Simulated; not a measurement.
# Co3BeGaAu2, a composed functional +U: a self-consistent calculation at fixed positions

Program: an electronic-structure code (development build), plane waves with its own PAW datasets. The cell is a stack of two films. It was generated, and needn't be a real material.

## Input

Lengths are in Å, energies in eV and positions fractional. Keys for the starting density, mixing and convergence are left out.

```yaml
crystal:
  lattice:
    - [3.574437, -0.091978, -0.067942]
    - [1.707563, 2.939505, -0.0311]
    - [-0.18985, 0.009264, 9.717616]
  atoms:
    - { symbol: Co, position: [0.905349, 0.31376, 0.067183], spin: 3.0 }
    - { symbol: Co, position: [0.155413, 0.714217, 0.182168], spin: -3.0 }
    - { symbol: Co, position: [0.527372, 0.081936, 0.286438], spin: 3.0 }
    - { symbol: Be, position: [0.946458, 0.852273, 0.451178] }
    - { symbol: Ga, position: [0.631043, 0.476979, 0.740911] }
    - { symbol: Au, position: [0.921323, 0.840112, 0.892189] }
    - { symbol: Au, position: [0.244228, 0.192469, 0.623052] }
kpoints:
  mp_grid: { grid: [6, 6, 2], shift: [0.5, 0.0, 0.0] }
magnetization:
  spin_polarized: true
scf:
  occupations: { method: fermi_dirac, width: 0.0275 }
hamiltonian:
  pseudopotentials: { kind: paw }
  xc: { exchange: r2scan, correlation: pbe }
  hubbard:
    projectors: all-electron-ortho-atomic
    sites: [{ species: Co, l: d, u: 7.7, j: 0.88 }]
basis:
  ecutwfc: 500
```

## Result

- Free energy: -45589.3435 eV per cell, -6512.7634 eV per atom (its zero depends on the PAW datasets)
- Energy extrapolated to zero smearing: -45589.3424 eV per cell
- Valence electrons: 104
- k-points at the start of the run: 36
- Spin: collinear
- Total spin moment of the cell: about 1.9 μB

Electrons near each atom are the smooth valence density's integral over a sphere (radii in Å: Co 1.39, Be 1.31, Ga 1.40, Au 1.40). The spheres may overlap, only waves up to 11 Å⁻¹ are summed, and the values aren't ionic charges. The spin moments are the program's own, from other spheres that don't overlap.

| Atom | Electrons | Spin moment, μB |
|---|---|---|
| Co 1 | 16.98 | 1.75 |
| Co 2 | 17.13 | -1.75 |
| Co 3 | 16.73 | 1.73 |
| Be 4 | 1.73 | 0.00 |
| Ga 5 | 12.95 | 0.00 |
| Au 6 | 18.18 | 0.01 |
| Au 7 | 18.20 | 0.00 |

Long-wave Fourier components of the smooth valence density, as its integral over the cell times exp(-iG·r), in electrons:

| h k l | d, Å | Re | Im |
|---|---|---|---|
| 0 0 1 | 9.712 | 16.8 | -1.91 |
| 0 0 2 | 4.856 | -19.6 | -16.7 |
| 0 0 3 | 3.237 | 3.91 | 11.9 |
| 1 0 0 | 3.136 | 10.6 | -0.54 |
| 1 0 -1 | 3.014 | 29.4 | 12.0 |
| 1 1 0 | 2.994 | -1.45 | 6.77 |
| 0 1 0 | 2.982 | 5.01 | -7.51 |
| 1 0 1 | 2.955 | 16.4 | 15.4 |
| 1 1 -1 | 2.888 | 2.81 | 2.04 |
| 0 1 1 | 2.851 | -2.61 | 2.37 |
| 0 1 -1 | 2.851 | -8.93 | 18.8 |
| 1 1 1 | 2.836 | 27.7 | 3.40 |
| 1 0 -2 | 2.676 | 38.6 | 11.8 |
| 1 0 2 | 2.594 | 2.57 | -4.39 |

This state isn't known to be the ground state.
